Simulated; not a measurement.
# DyS2Rb, PBE: a self-consistent calculation at fixed positions

Program: an electronic-structure code (development build), plane waves with its own PAW datasets. The cell is strained, with displaced atoms. It was generated, and needn't be a real material.

## Input

Lengths are in Å, energies in eV and positions fractional. Keys for the starting density, mixing and convergence are left out.

```yaml
crystal:
  lattice:
    - [2.05308, 3.549588, -0.022136]
    - [-2.072983, 3.561079, 0.002565]
    - [-0.039778, -2.391452, 7.716823]
  atoms:
    - { symbol: Dy, position: [0.541974, 0.437155, 0.505311] }
    - { symbol: S, position: [0.209457, 0.274619, 0.69567] }
    - { symbol: S, position: [0.77776, 0.767773, 0.329853] }
    - { symbol: Rb, position: [0.023024, 0.984461, 0.989104] }
kpoints:
  mp_grid: { grid: [5, 5, 3], shift: [0.5, 0.5, 0.0] }
magnetization:
  spin_polarized: false
scf:
  occupations: { method: fermi_dirac }
  lower_state_search: "off"
hamiltonian:
  pseudopotentials: { kind: paw }
  xc: pbe
basis:
  ecutwfc: 420
```

## Result

- Free energy: -15679.8226 eV per cell, -3919.9557 eV per atom (its zero depends on the PAW datasets)
- Energy extrapolated to zero smearing: -15679.4409 eV per cell
- Valence electrons: 41
- k-points at the start of the run: 38
- Spin: not polarised

Electrons near each atom are the smooth valence density's integral over a sphere (radii in Å: Dy 1.40, S 1.32, Rb 1.40). The spheres may overlap, only waves up to 11 Å⁻¹ are summed, and the values aren't ionic charges.

| Atom | Electrons |
|---|---|
| Dy 1 | 17.89 |
| S 2 | 5.37 |
| S 3 | 5.36 |
| Rb 4 | 7.47 |

Long-wave Fourier components of the smooth valence density, as the integral over the cell of the density times exp(-iG·r), in electrons:

| h k l | d, Å | Re | Im |
|---|---|---|---|
| 0 0 1 | 7.710 | -15.0 | 1.50 |
| 0 0 2 | 3.855 | 14.9 | 0.57 |
| 0 1 0 | 3.539 | -8.03 | -4.90 |
| 1 1 -1 | 3.517 | -7.21 | -2.88 |
| 1 0 0 | 3.511 | -7.02 | 2.97 |
| 1 0 -1 | 3.415 | 11.7 | -4.96 |
| 0 1 -1 | 3.410 | 11.4 | 6.19 |
| 1 1 0 | 3.393 | 12.0 | 2.16 |
| 0 1 1 | 3.053 | 21.2 | 4.11 |
| 1 1 -2 | 3.036 | 21.0 | 2.03 |
| 1 0 1 | 3.014 | 20.7 | -4.21 |
| 1 0 -2 | 2.839 | -5.42 | 1.91 |
| 0 1 -2 | 2.820 | -3.38 | -5.47 |
| 1 1 1 | 2.811 | -5.50 | -1.60 |

This state isn't known to be the ground state. Spin polarisation was switched off, and a magnetic state may lie much lower.
